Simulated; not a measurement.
# Ba2O5NaOs, a composed functional: a self-consistent calculation at fixed positions

Program: an electronic-structure code (development build), plane waves with its own PAW datasets. The cell is a crystal's, with a point defect. It was generated, and needn't be a real material.

## Input

Lengths are in Å, energies in eV and positions fractional. Keys for the starting density, mixing and convergence are left out.

```yaml
crystal:
  lattice:
    - [-0.028442, 4.177456, 4.236405]
    - [4.17572, -0.011583, 4.219547]
    - [4.183169, 4.168047, -0.019033]
  atoms:
    - { symbol: Ba, position: [0.236027, 0.250398, 0.256977] }
    - { symbol: Ba, position: [0.761381, 0.745397, 0.742923] }
    - { symbol: O, position: [0.22046, 0.785869, 0.208688] }
    - { symbol: O, position: [0.225829, 0.768505, 0.781367] }
    - { symbol: O, position: [0.760312, 0.229115, 0.783603] }
    - { symbol: O, position: [0.230296, 0.230174, 0.762227] }
    - { symbol: O, position: [0.766991, 0.767934, 0.237329] }
    - { symbol: Na, position: [0.5009, 0.497468, 0.491382] }
    - { symbol: Os, position: [0.010958, 0.992841, 0.997165] }
kpoints:
  mp_grid: { grid: [4, 4, 4], shift: [0.0, 0.5, 0.0] }
magnetization:
  spin_polarized: false
scf:
  occupations: { method: fermi_dirac }
  lower_state_search: "off"
hamiltonian:
  pseudopotentials: { kind: paw }
  xc:
    exchange: { pbe: { weight: 1.0, kappa: 1.174, mu: 0.2732 } }
    correlation: pbesol
basis:
  ecutwfc: 420
```

## Result

- Free energy: -27904.9978 eV per cell, -3100.5553 eV per atom (its zero depends on the PAW datasets)
- Energy extrapolated to zero smearing: -27904.8574 eV per cell
- Valence electrons: 75
- k-points at the start of the run: 32
- Spin: not polarised

Electrons near each atom are the smooth valence density's integral over a sphere (radii in Å: Ba 1.40, O 0.95, Na 1.40, Os 1.40). The spheres may overlap, only waves up to 11 Å⁻¹ are summed, and the values aren't ionic charges.

| Atom | Electrons |
|---|---|
| Ba 1 | 7.36 |
| Ba 2 | 7.36 |
| O 3 | 5.81 |
| O 4 | 5.72 |
| O 5 | 5.67 |
| O 6 | 5.69 |
| O 7 | 5.66 |
| Na 8 | 8.49 |
| Os 9 | 15.93 |

Long-wave Fourier components of the smooth valence density, as its integral over the cell times exp(-iG·r), in electrons:

| h k l | d, Å | Re | Im |
|---|---|---|---|
| 1 0 0 | 4.874 | 9.03 | -6.09 |
| 0 0 1 | 4.859 | 8.54 | 5.35 |
| 0 1 0 | 4.848 | 8.25 | 5.78 |
| 1 1 1 | 4.830 | 8.91 | 5.07 |
| 1 1 0 | 4.237 | 13.4 | -0.25 |
| 0 1 1 | 4.194 | 24.1 | 2.44 |
| 1 0 1 | 4.178 | 14.1 | -1.27 |
| 1 0 -1 | 2.993 | 18.1 | -2.32 |
| 0 1 -1 | 2.976 | 9.53 | 0.98 |
| 2 1 1 | 2.974 | 9.33 | -1.16 |
| 1 2 1 | 2.968 | 18.1 | 2.00 |
| 1 -1 0 | 2.967 | 18.2 | -3.21 |
| 1 1 2 | 2.953 | 18.6 | 2.20 |
| 2 1 0 | 2.556 | -0.91 | -4.69 |

This state isn't known to be the ground state.
